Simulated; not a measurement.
# Na2As4In2K4, a composed functional: a self-consistent calculation at fixed positions

Program: an electronic-structure code (development build), plane waves with its own PAW datasets. The cell is strained, with displaced atoms. It was generated, and needn't be a real material.

## Input

Lengths are in Å, energies in eV and positions fractional. Keys for the starting density, mixing and convergence are left out.

```yaml
crystal:
  lattice:
    - [-0.19912, 0.000156, 6.724653]
    - [6.983874, -0.202721, -0.198768]
    - [3.362635, 7.468807, -3.461535]
  atoms:
    - { symbol: Na, position: [0.266074, 0.992506, 0.004522] }
    - { symbol: Na, position: [0.731767, 0.01949, 0.960128] }
    - { symbol: As, position: [0.593566, 0.593724, 0.210598] }
    - { symbol: As, position: [0.429241, 0.379578, 0.782969] }
    - { symbol: As, position: [0.880645, 0.812896, 0.775849] }
    - { symbol: As, position: [0.112443, 0.149036, 0.199355] }
    - { symbol: In, position: [0.697549, 0.48419, 0.996352] }
    - { symbol: In, position: [0.295356, 0.508743, 0.996662] }
    - { symbol: K, position: [0.838185, 0.422118, 0.626656] }
    - { symbol: K, position: [0.188937, 0.585649, 0.349247] }
    - { symbol: K, position: [0.689033, 0.109973, 0.331182] }
    - { symbol: K, position: [0.329769, 0.936953, 0.65406] }
kpoints:
  mp_grid: { grid: [3, 3, 3], shift: [0.0, 0.5, 0.5] }
magnetization:
  spin_polarized: false
scf:
  occupations: { method: fermi_dirac }
  lower_state_search: "off"
hamiltonian:
  pseudopotentials: { kind: paw }
  xc: { exchange: r2scan, correlation: pbe }
basis:
  ecutwfc: 500
```

## Result

- Free energy: -39832.1966 eV per cell, -3319.3497 eV per atom (its zero depends on the PAW datasets)
- Energy extrapolated to zero smearing: -39832.1963 eV per cell
- Valence electrons: 140
- k-points at the start of the run: 14
- Spin: not polarised

Electrons near each atom are the smooth valence density's integral over a sphere (radii in Å: Na 1.40, As 1.40, In 1.40, K 1.40). The spheres may overlap, only waves up to 11 Å⁻¹ are summed, and the values aren't ionic charges.

| Atom | Electrons |
|---|---|
| Na 1 | 8.29 |
| Na 2 | 8.30 |
| As 3 | 14.27 |
| As 4 | 14.24 |
| As 5 | 13.93 |
| As 6 | 13.95 |
| In 7 | 11.58 |
| In 8 | 11.51 |
| K 9 | 7.84 |
| K 10 | 7.83 |
| K 11 | 7.86 |
| K 12 | 7.84 |

Long-wave Fourier components of the smooth valence density, as the integral over the cell of the density times exp(-iG·r), in electrons:

| h k l | d, Å | Re | Im |
|---|---|---|---|
| 0 0 1 | 7.560 | 34.5 | 1.84 |
| 0 1 0 | 6.474 | -14.4 | -2.91 |
| 0 1 1 | 6.189 | -13.2 | -0.48 |
| 1 0 -1 | 6.144 | -4.17 | 0.28 |
| 1 0 0 | 6.132 | -11.2 | 1.77 |
| 1 -1 -1 | 4.981 | 4.55 | -0.20 |
| 1 1 0 | 4.700 | 13.2 | -0.63 |
| 1 -1 0 | 4.239 | 27.4 | -6.46 |
| 0 1 -1 | 4.203 | 2.23 | -2.61 |
| 1 -1 -2 | 4.084 | -20.9 | 8.20 |
| 1 1 -1 | 4.069 | 33.4 | 5.75 |
| 1 0 -2 | 4.036 | 2.48 | 0.15 |
| 1 0 1 | 4.027 | -13.2 | -2.16 |
| 0 1 2 | 3.973 | -3.01 | -1.57 |

This state isn't known to be the ground state.
